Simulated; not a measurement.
# Fe2Sb2, PBE +U: a self-consistent calculation at fixed positions

Program: an electronic-structure code (development build), plane waves with its own PAW datasets. The cell is a known structure type with other elements put in, at an estimated volume. It was generated, and needn't be a real material.

## Input

Lengths are in Å, energies in eV and positions fractional. Keys for the starting density, mixing and convergence are left out.

```yaml
crystal:
  lattice:
    - [5.60782245, 2.80391123, 2.80391123]
    - [2.80391123, 5.60782245, 2.80391123]
    - [2.80391123, 2.80391123, 5.60782245]
  atoms:
    - { symbol: Fe, position: [0.0, 0.0, 0.0], spin: 5.0 }
    - { symbol: Fe, position: [0.5, 0.5, 0.5], spin: 5.0 }
    - { symbol: Sb, position: [0.25, 0.25, 0.25] }
    - { symbol: Sb, position: [0.75, 0.75, 0.75] }
kpoints:
  mp_grid: { grid: [5, 5, 5], shift: [0.0, 0.0, 0.0] }
magnetization:
  spin_polarized: true
scf:
  occupations: { method: fermi_dirac }
hamiltonian:
  pseudopotentials: { kind: paw }
  xc: pbe
  hubbard:
    projectors: all-electron-ortho-atomic
    sites: [{ species: Fe, l: d, u_eff: 2.06 }]
basis:
  ecutwfc: 420
```

## Result

- Free energy: -21925.9946 eV per cell, -5481.4986 eV per atom (its zero depends on the PAW datasets)
- Energy extrapolated to zero smearing: -21925.9594 eV per cell
- Valence electrons: 62
- k-points at the start of the run: 63 (the crystal's symmetry wasn't imposed)
- Spin: collinear
- Total spin moment of the cell: about 6.0 μB

Electrons near each atom are the smooth valence density's integral over a sphere (radii in Å: Fe 1.40, Sb 1.40). The spheres may overlap, only waves up to 11 Å⁻¹ are summed, and the values aren't ionic charges. The spin moments are the program's own, from other spheres that don't overlap.

| Atom | Electrons | Spin moment, μB |
|---|---|---|
| Fe 1 | 15.20 | 3.07 |
| Fe 2 | 15.20 | 3.07 |
| Sb 3 | 13.13 | -0.10 |
| Sb 4 | 13.13 | -0.10 |

Long-wave Fourier components of the smooth valence density, as its integral over the cell times exp(-iG·r), in electrons:

| h k l | d, Å | Re | Im |
|---|---|---|---|
| 0 1 0 | 3.382 | -0.05 | 0.00 |
| 0 0 1 | 3.382 | 0.05 | 0.00 |
| 2 2 2 | 3.238 | 4.84 | 0.00 |
| 0 1 1 | 3.238 | 4.84 | 0.00 |
| 1 1 0 | 3.238 | 4.84 | 0.00 |
| 1 0 1 | 3.238 | 4.84 | 0.00 |
| 1 2 1 | 2.804 | 38.5 | 0.00 |
| 2 1 1 | 2.804 | 38.4 | 0.00 |
| 1 1 2 | 2.804 | 38.5 | 0.00 |
| 2 3 2 | 2.159 | -0.14 | 0.00 |
| 2 2 3 | 2.159 | 0.14 | 0.00 |
| 2 3 3 | 1.983 | 28.3 | 0.00 |
| 3 3 2 | 1.983 | 28.3 | 0.00 |
| 3 2 3 | 1.983 | 28.3 | 0.00 |

This state isn't known to be the ground state.
